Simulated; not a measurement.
# KMg7O8, PBE: a self-consistent calculation at fixed positions

Program: an electronic-structure code (development build), plane waves with its own PAW datasets. The cell is a crystal's, with a point defect. It was generated, and needn't be a real material.

## Input

Lengths are in Å, energies in eV and positions fractional. Keys for the starting density, mixing and convergence are left out.

```yaml
crystal:
  lattice:
    - [0.0, 4.19862537, 4.19862537]
    - [4.19862537, 0.0, 4.19862537]
    - [4.19862537, 4.19862537, 0.0]
  atoms:
    - { symbol: K, position: [0.0, 0.0, 0.0] }
    - { symbol: Mg, position: [0.0, 0.0, 0.5] }
    - { symbol: Mg, position: [0.0, 0.5, 0.0] }
    - { symbol: Mg, position: [0.0, 0.5, 0.5] }
    - { symbol: Mg, position: [0.5, 0.0, 0.0] }
    - { symbol: Mg, position: [0.5, 0.0, 0.5] }
    - { symbol: Mg, position: [0.5, 0.5, 0.0] }
    - { symbol: Mg, position: [0.5, 0.5, 0.5] }
    - { symbol: O, position: [0.25, 0.25, 0.25] }
    - { symbol: O, position: [0.25, 0.25, 0.75], spin: 0.1667 }
    - { symbol: O, position: [0.25, 0.75, 0.25], spin: 0.1667 }
    - { symbol: O, position: [0.25, 0.75, 0.75], spin: 0.1667 }
    - { symbol: O, position: [0.75, 0.25, 0.25], spin: 0.1667 }
    - { symbol: O, position: [0.75, 0.25, 0.75], spin: 0.1667 }
    - { symbol: O, position: [0.75, 0.75, 0.25], spin: 0.1667 }
    - { symbol: O, position: [0.75, 0.75, 0.75] }
kpoints:
  mp_grid: { grid: [4, 4, 4], shift: [0.0, 0.0, 0.0] }
magnetization:
  spin_polarized: true
scf:
  occupations: { method: fermi_dirac, width: 0.0195 }
hamiltonian:
  pseudopotentials: { kind: paw }
  xc: pbe
basis:
  ecutwfc: 420
```

## Result

- Free energy: -19557.3476 eV per cell, -1222.3342 eV per atom (its zero depends on the PAW datasets)
- Energy extrapolated to zero smearing: -19557.3441 eV per cell
- Valence electrons: 127
- k-points at the start of the run: 8
- Spin: collinear
- Total spin moment of the cell: about 1.0 μB

Electrons near each atom are the smooth valence density's integral over a sphere (radii in Å: K 1.40, Mg 1.40, O 0.95). The spheres may overlap, only waves up to 11 Å⁻¹ are summed, and the values aren't ionic charges. The spin moments are the program's own, from other spheres that don't overlap.

| Atom | Electrons | Spin moment, μB |
|---|---|---|
| K 1 | 9.02 | 0.10 |
| Mg 2 | 9.77 | 0.00 |
| Mg 3 | 9.77 | 0.00 |
| Mg 4 | 9.77 | 0.00 |
| Mg 5 | 9.77 | 0.00 |
| Mg 6 | 9.77 | 0.00 |
| Mg 7 | 9.77 | 0.00 |
| Mg 8 | 9.80 | 0.01 |
| O 9 | 5.80 | 0.00 |
| O 10 | 5.78 | 0.14 |
| O 11 | 5.78 | 0.14 |
| O 12 | 5.78 | 0.14 |
| O 13 | 5.78 | 0.14 |
| O 14 | 5.78 | 0.14 |
| O 15 | 5.78 | 0.14 |
| O 16 | 5.80 | 0.00 |

Long-wave Fourier components of the smooth valence density, as its integral over the cell times exp(-iG·r), in electrons:

| h k l | d, Å | Re | Im |
|---|---|---|---|
| 0 0 1 | 4.848 | -1.41 | 0.00 |
| 0 1 0 | 4.848 | -1.41 | 0.00 |
| 1 0 0 | 4.848 | -1.41 | 0.00 |
| 1 1 1 | 4.848 | -1.41 | 0.00 |
| 0 1 1 | 4.199 | -1.51 | 0.00 |
| 1 0 1 | 4.199 | -1.51 | 0.00 |
| 1 1 0 | 4.199 | -1.51 | 0.00 |
| 0 1 -1 | 2.969 | -1.96 | 0.00 |
| 1 0 -1 | 2.969 | -1.96 | 0.00 |
| 1 1 2 | 2.969 | -1.96 | 0.00 |
| 1 2 1 | 2.969 | -1.96 | 0.00 |
| 1 -1 0 | 2.969 | -1.96 | 0.00 |
| 2 1 1 | 2.969 | -1.96 | 0.00 |
| 1 2 2 | 2.532 | -2.28 | 0.00 |

This state isn't known to be the ground state.
